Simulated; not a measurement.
# Li2Cl8Gd2, PBE: a self-consistent calculation at fixed positions

Program: an electronic-structure code (development build), plane waves with its own PAW datasets. The cell is a slab in vacuum. It was generated, and needn't be a real material.

## Input

Lengths are in Å, energies in eV and positions fractional. Keys for the starting density, mixing and convergence are left out.

```yaml
crystal:
  lattice:
    - [6.453535, 0.0, 0.0]
    - [-0.019303, 6.476451, 0.0]
    - [0.0, 0.0, 22.7181612]
  atoms:
    - { symbol: Li, position: [0.664922, 0.401611, 0.52199223] }
    - { symbol: Li, position: [0.660614, 0.893165, 0.37415] }
    - { symbol: Cl, position: [0.382164, 0.117457, 0.62585] }
    - { symbol: Cl, position: [0.390811, 0.206164, 0.48376694] }
    - { symbol: Cl, position: [0.030394, 0.690885, 0.61931794] }
    - { symbol: Cl, position: [0.95967, 0.554051, 0.48019539] }
    - { symbol: Cl, position: [0.507232, 0.683738, 0.5777682] }
    - { symbol: Cl, position: [0.981071, 0.102014, 0.42961176] }
    - { symbol: Cl, position: [0.871259, 0.10499, 0.57051851] }
    - { symbol: Cl, position: [0.400887, 0.75355, 0.43160438] }
    - { symbol: Gd, position: [0.187807, 0.938567, 0.53382163] }
    - { symbol: Gd, position: [0.14708, 0.429052, 0.38391573] }
kpoints:
  mp_grid: { grid: [3, 3, 1], shift: [0.0, 0.5, 0.0] }
magnetization:
  spin_polarized: false
scf:
  occupations: { method: fermi_dirac }
  lower_state_search: "off"
hamiltonian:
  pseudopotentials: { kind: paw }
  xc: pbe
efield:
  axis: 3
  dipole_correction: true
basis:
  ecutwfc: 420
```

## Result

- Free energy: -27711.4930 eV per cell, -2309.2911 eV per atom (its zero depends on the PAW datasets)
- Energy extrapolated to zero smearing: -27710.5390 eV per cell
- Valence electrons: 98
- k-points at the start of the run: 5
- Spin: not polarised

Electrons near each atom are the smooth valence density's integral over a sphere (radii in Å: Li 1.40, Cl 1.28, Gd 1.40). The spheres may overlap, only waves up to 11 Å⁻¹ are summed, and the values aren't ionic charges.

| Atom | Electrons |
|---|---|
| Li 1 | 2.73 |
| Li 2 | 2.41 |
| Cl 3 | 6.05 |
| Cl 4 | 6.31 |
| Cl 5 | 6.03 |
| Cl 6 | 6.24 |
| Cl 7 | 6.11 |
| Cl 8 | 6.25 |
| Cl 9 | 6.21 |
| Cl 10 | 6.23 |
| Gd 11 | 15.87 |
| Gd 12 | 15.84 |

Long-wave Fourier components of the smooth valence density, as the integral over the cell of the density times exp(-iG·r), in electrons:

| h k l | d, Å | Re | Im |
|---|---|---|---|
| 0 0 1 | 22.718 | -84.2 | -1.05 |
| 0 0 2 | 11.359 | 50.3 | 0.88 |
| 0 0 3 | 7.573 | -13.2 | 0.87 |
| 0 1 0 | 6.476 | 5.87 | 1.30 |
| 1 0 0 | 6.454 | 14.5 | -28.2 |
| 0 1 1 | 6.228 | -12.7 | 9.89 |
| 0 1 -1 | 6.228 | -1.44 | -13.1 |
| 1 0 1 | 6.208 | -15.8 | 18.6 |
| 1 0 -1 | 6.208 | -8.44 | 28.9 |
| 0 0 4 | 5.679 | -11.4 | -4.03 |
| 0 1 2 | 5.626 | 18.6 | -15.5 |
| 0 1 -2 | 5.626 | 0.89 | 19.8 |
| 1 0 2 | 5.611 | 11.9 | -5.68 |
| 1 0 -2 | 5.611 | 0.69 | -20.4 |

This state isn't known to be the ground state. Spin polarisation was switched off, and a magnetic state may lie much lower.
